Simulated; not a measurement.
# Fe4O6, r2SCAN: a self-consistent calculation at fixed positions

Program: an electronic-structure code (development build), plane waves with its own PAW datasets. The cell is strained, with displaced atoms. It was generated, and needn't be a real material.

## Input

Lengths are in Å, energies in eV and positions fractional. Keys for the starting density, mixing and convergence are left out.

```yaml
crystal:
  lattice:
    - [4.977301, -0.046512, -0.036211]
    - [-2.534945, 1.439392, 4.51119]
    - [-2.44837, -4.334062, 0.05274]
  atoms:
    - { symbol: Fe, position: [0.672242, 0.023529, 0.332449], spin: 4.0 }
    - { symbol: Fe, position: [0.3053, 0.451844, 0.150685], spin: 4.0 }
    - { symbol: Fe, position: [0.317, 0.951604, 0.678114], spin: 4.0 }
    - { symbol: Fe, position: [0.752863, 0.594782, 0.863644], spin: 4.0 }
    - { symbol: O, position: [0.806172, 0.727957, 0.234728] }
    - { symbol: O, position: [0.196339, 0.783039, 0.921447] }
    - { symbol: O, position: [0.533543, 0.775427, 0.585838] }
    - { symbol: O, position: [0.166283, 0.266105, 0.723804] }
    - { symbol: O, position: [0.813287, 0.261545, 0.044391] }
    - { symbol: O, position: [0.480827, 0.24232, 0.431481] }
kpoints:
  mp_grid: { grid: [5, 4, 4], shift: [0.0, 0.0, 0.5] }
magnetization:
  spin_polarized: true
scf:
  occupations: { method: fermi_dirac, width: 0.0133 }
hamiltonian:
  pseudopotentials: { kind: paw }
  xc: r2scan
basis:
  ecutwfc: 500
```

## Result

- Free energy: -21354.6923 eV per cell, -2135.4692 eV per atom (its zero depends on the PAW datasets)
- Energy extrapolated to zero smearing: -21354.6923 eV per cell
- Valence electrons: 100
- k-points at the start of the run: 40
- Spin: collinear
- Total spin moment of the cell: about 0.0 μB

Electrons near each atom are the smooth valence density's integral over a sphere (radii in Å: Fe 1.40, O 0.95). The spheres may overlap, only waves up to 11 Å⁻¹ are summed, and the values aren't ionic charges. The spin moments are the program's own, from other spheres that don't overlap.

| Atom | Electrons | Spin moment, μB |
|---|---|---|
| Fe 1 | 15.98 | -3.68 |
| Fe 2 | 15.92 | 3.63 |
| Fe 3 | 16.52 | -3.36 |
| Fe 4 | 16.38 | 3.50 |
| O 5 | 5.78 | 0.08 |
| O 6 | 5.96 | -0.05 |
| O 7 | 5.80 | -0.04 |
| O 8 | 5.69 | -0.02 |
| O 9 | 5.77 | -0.01 |
| O 10 | 5.73 | 0.05 |

Long-wave Fourier components of the smooth valence density, as its integral over the cell times exp(-iG·r), in electrons:

| h k l | d, Å | Re | Im |
|---|---|---|---|
| 0 1 0 | 4.504 | 2.65 | 5.21 |
| 0 0 1 | 4.166 | 3.97 | 1.18 |
| 1 -1 0 | 4.152 | -1.26 | -0.23 |
| 1 0 -1 | 4.062 | 2.08 | -2.82 |
| 1 -1 -1 | 3.654 | -17.5 | -0.02 |
| 1 0 0 | 3.653 | -16.7 | 1.09 |
| 0 1 -1 | 3.634 | -13.4 | -0.15 |
| 0 1 1 | 2.691 | -31.2 | 4.85 |
| 1 -2 0 | 2.676 | -35.3 | -0.70 |
| 1 1 -1 | 2.627 | -30.1 | 0.99 |
| 1 -1 1 | 2.529 | 26.1 | -5.09 |
| 2 -1 -1 | 2.488 | 29.9 | -3.00 |
| 1 0 -2 | 2.488 | 28.3 | 1.00 |
| 1 -2 -1 | 2.308 | -7.69 | -1.47 |

This state isn't known to be the ground state.
